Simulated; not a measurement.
# Ba3In2Br2O5, r2SCAN: a self-consistent calculation at fixed positions

Program: an electronic-structure code (development build), plane waves with its own PAW datasets. The cell is a known structure type with other elements put in, then strained and with its atoms displaced. It was generated, and needn't be a real material.

## Input

Lengths are in Å, energies in eV and positions fractional. Keys for the starting density, mixing and convergence are left out.

```yaml
crystal:
  lattice:
    - [-0.002415, 4.292278, -0.001327]
    - [4.293041, -0.002415, 0.022647]
    - [2.078671, 2.148837, -12.735455]
  atoms:
    - { symbol: Ba, position: [0.495792, 0.504748, 0.001863] }
    - { symbol: Ba, position: [0.329374, 0.345275, 0.326489] }
    - { symbol: Ba, position: [0.680336, 0.638171, 0.676303] }
    - { symbol: In, position: [0.08345, 0.096251, 0.832724] }
    - { symbol: In, position: [0.91069, 0.910667, 0.158802] }
    - { symbol: Br, position: [0.201107, 0.19836, 0.592471] }
    - { symbol: Br, position: [0.793535, 0.793824, 0.415978] }
    - { symbol: O, position: [0.597969, 0.095439, 0.812438] }
    - { symbol: O, position: [0.094977, 0.589568, 0.812662] }
    - { symbol: O, position: [0.408278, 0.920453, 0.189024] }
    - { symbol: O, position: [0.901081, 0.40292, 0.195846] }
    - { symbol: O, position: [0.997732, 0.998606, 0.000653] }
kpoints:
  mp_grid: { grid: [4, 4, 2], shift: [0.5, 0.5, 0.5] }
magnetization:
  spin_polarized: false
scf:
  occupations: { method: fermi_dirac }
  lower_state_search: "off"
hamiltonian:
  pseudopotentials: { kind: paw }
  xc: r2scan
basis:
  ecutwfc: 500
```

## Result

- Free energy: -37561.1396 eV per cell, -3130.0950 eV per atom (its zero depends on the PAW datasets)
- Energy extrapolated to zero smearing: -37561.1396 eV per cell
- Valence electrons: 100
- k-points at the start of the run: 16
- Spin: not polarised

Electrons near each atom are the smooth valence density's integral over a sphere (radii in Å: Ba 1.40, In 1.40, Br 1.40, O 0.95). The spheres may overlap, only waves up to 11 Å⁻¹ are summed, and the values aren't ionic charges.

| Atom | Electrons |
|---|---|
| Ba 1 | 7.29 |
| Ba 2 | 7.39 |
| Ba 3 | 7.40 |
| In 4 | 11.57 |
| In 5 | 11.62 |
| Br 6 | 6.21 |
| Br 7 | 6.20 |
| O 8 | 5.67 |
| O 9 | 5.67 |
| O 10 | 5.66 |
| O 11 | 5.65 |
| O 12 | 5.70 |

Long-wave Fourier components of the smooth valence density, as its integral over the cell times exp(-iG·r), in electrons:

| h k l | d, Å | Re | Im |
|---|---|---|---|
| 0 0 1 | 12.746 | 17.2 | 0.44 |
| 0 0 2 | 6.373 | -17.5 | -0.34 |
| 0 0 3 | 4.248 | -15.6 | -1.23 |
| 0 1 0 | 4.241 | 11.8 | -1.07 |
| 1 0 1 | 4.233 | 12.3 | 1.03 |
| 1 0 0 | 4.232 | 13.5 | 0.73 |
| 0 1 1 | 4.226 | 14.3 | -0.33 |
| 0 1 -1 | 3.848 | 3.79 | 0.65 |
| 1 0 2 | 3.832 | 4.94 | -0.11 |
| 1 0 -1 | 3.830 | 3.78 | -0.72 |
| 0 1 2 | 3.816 | 6.18 | 0.91 |
| 0 1 -2 | 3.301 | -8.62 | 2.68 |
| 1 0 3 | 3.284 | -8.09 | -1.21 |
| 1 0 -2 | 3.283 | -9.84 | 0.19 |

This state isn't known to be the ground state.
